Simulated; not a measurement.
# FeSnRu2, a composed functional: a self-consistent calculation at fixed positions

Program: an electronic-structure code (development build), plane waves with its own PAW datasets. The cell is strained, with displaced atoms. It was generated, and needn't be a real material.

## Input

Lengths are in Å, energies in eV and positions fractional. Keys for the starting density, mixing and convergence are left out.

```yaml
crystal:
  lattice:
    - [-0.007349, 3.064251, 3.134805]
    - [3.081935, -0.000101, 3.127557]
    - [3.197639, 3.172707, -0.115805]
  atoms:
    - { symbol: Fe, position: [0.001378, 0.987206, 0.015735] }
    - { symbol: Sn, position: [0.498455, 0.531158, 0.505269] }
    - { symbol: Ru, position: [0.253737, 0.227614, 0.25772] }
    - { symbol: Ru, position: [0.746612, 0.74829, 0.740708] }
kpoints:
  mp_grid: { grid: [5, 5, 5], shift: [0.5, 0.5, 0.5] }
magnetization:
  spin_polarized: false
scf:
  occupations: { method: fermi_dirac }
  lower_state_search: "off"
hamiltonian:
  pseudopotentials: { kind: paw }
  xc: { exchange: rpw86, correlation: lda }
basis:
  ecutwfc: 420
```

## Result

- Free energy: -22602.7980 eV per cell, -5650.6995 eV per atom (its zero depends on the PAW datasets)
- Energy extrapolated to zero smearing: -22602.6794 eV per cell
- Valence electrons: 62
- k-points at the start of the run: 63
- Spin: not polarised

Electrons near each atom are the smooth valence density's integral over a sphere (radii in Å: Fe 1.40, Sn 1.40, Ru 1.40). The spheres may overlap, only waves up to 11 Å⁻¹ are summed, and the values aren't ionic charges.

| Atom | Electrons |
|---|---|
| Fe 1 | 15.62 |
| Sn 2 | 12.64 |
| Ru 3 | 15.18 |
| Ru 4 | 15.18 |

Long-wave Fourier components of the smooth valence density, as the integral over the cell of the density times exp(-iG·r), in electrons:

| h k l | d, Å | Re | Im |
|---|---|---|---|
| 0 0 1 | 3.768 | 1.83 | -0.95 |
| 1 0 0 | 3.598 | 2.68 | -0.20 |
| 1 1 1 | 3.590 | 3.66 | 1.72 |
| 0 1 0 | 3.588 | 4.80 | 2.94 |
| 1 1 0 | 3.186 | -0.10 | -2.29 |
| 0 1 1 | 3.140 | -0.09 | -3.82 |
| 1 0 1 | 3.116 | 0.09 | -1.55 |
| 1 0 -1 | 2.280 | 29.8 | 1.04 |
| 0 1 -1 | 2.266 | 29.2 | 1.69 |
| 1 1 2 | 2.250 | 29.0 | -1.52 |
| 1 2 1 | 2.195 | 27.8 | 0.20 |
| 2 1 1 | 2.191 | 28.2 | -0.50 |
| 1 -1 0 | 2.176 | 27.9 | -0.64 |
| 1 1 -1 | 1.960 | 4.20 | 2.28 |

This state isn't known to be the ground state. Spin polarisation was switched off, and a magnetic state may lie much lower.
